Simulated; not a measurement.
# N4Be4Eu2, PBE: a self-consistent calculation at fixed positions

Program: an electronic-structure code (development build), plane waves with its own PAW datasets. The cell is a known structure type with other elements put in, then strained and with its atoms displaced. It was generated, and needn't be a real material.

## Input

Lengths are in Å, energies in eV and positions fractional. Keys for the starting density, mixing and convergence are left out.

```yaml
crystal:
  lattice:
    - [-3.025399, 3.11285, 3.670169]
    - [2.832289, -2.816508, 3.2745]
    - [3.075525, 2.866634, -3.430609]
  atoms:
    - { symbol: "N", position: [0.335467, 0.826719, 0.166425] }
    - { symbol: "N", position: [0.830354, 0.672668, 0.498601] }
    - { symbol: "N", position: [0.669878, 0.164619, 0.837204] }
    - { symbol: "N", position: [0.17027, 0.337736, 0.499536] }
    - { symbol: Be, position: [0.864913, 0.370174, 0.253204] }
    - { symbol: Be, position: [0.372516, 0.114156, 0.488837] }
    - { symbol: Be, position: [0.118436, 0.621983, 0.743667] }
    - { symbol: Be, position: [0.627803, 0.881348, 0.495606] }
    - { symbol: Eu, position: [0.239339, 0.246879, 0.991591] }
    - { symbol: Eu, position: [0.752905, 0.745522, 0.996141] }
kpoints:
  mp_grid: { grid: [4, 4, 4], shift: [0.5, 0.5, 0.5] }
magnetization:
  spin_polarized: true
scf:
  occupations: { method: fermi_dirac }
hamiltonian:
  pseudopotentials: { kind: paw }
  xc: pbe
basis:
  ecutwfc: 420
```

## Result

- Free energy: -19449.3879 eV per cell, -1944.9388 eV per atom (its zero depends on the PAW datasets)
- Energy extrapolated to zero smearing: -19449.3433 eV per cell
- Valence electrons: 62
- k-points at the start of the run: 32
- Spin: collinear
- Total spin moment of the cell: about 14.0 μB

Electrons near each atom are the smooth valence density's integral over a sphere (radii in Å: N 1.02, Be 1.31, Eu 1.40). The spheres may overlap, only waves up to 11 Å⁻¹ are summed, and the values aren't ionic charges. The spin moments are the program's own, from other spheres that don't overlap.

| Atom | Electrons | Spin moment, μB |
|---|---|---|
| N 1 | 4.93 | -0.04 |
| N 2 | 4.93 | -0.03 |
| N 3 | 4.89 | -0.04 |
| N 4 | 4.89 | -0.03 |
| Be 5 | 3.00 | 0.01 |
| Be 6 | 2.97 | 0.01 |
| Be 7 | 2.97 | 0.01 |
| Be 8 | 3.16 | 0.01 |
| Eu 9 | 14.87 | 6.64 |
| Eu 10 | 14.87 | 6.64 |

Long-wave Fourier components of the smooth valence density, as its integral over the cell times exp(-iG·r), in electrons:

| h k l | d, Å | Re | Im |
|---|---|---|---|
| 1 0 0 | 4.715 | 0.99 | 0.18 |
| 1 0 -1 | 4.617 | 0.75 | -0.14 |
| 0 1 0 | 4.372 | -0.09 | 0.24 |
| 0 1 -1 | 4.342 | -0.53 | -0.27 |
| 0 0 1 | 4.237 | 18.5 | 0.76 |
| 1 -1 0 | 4.152 | 18.4 | 0.48 |
| 1 1 -1 | 3.460 | -3.29 | -0.31 |
| 1 -1 1 | 2.982 | 12.2 | 0.82 |
| 1 -1 -1 | 2.950 | 12.1 | -0.72 |
| 2 0 -1 | 2.795 | -22.3 | -0.15 |
| 1 1 0 | 2.706 | -21.6 | -0.63 |
| 1 1 -2 | 2.655 | -21.3 | 0.96 |
| 2 -1 0 | 2.551 | 9.68 | 0.01 |
| 1 0 1 | 2.545 | -7.06 | 0.27 |

This state isn't known to be the ground state.
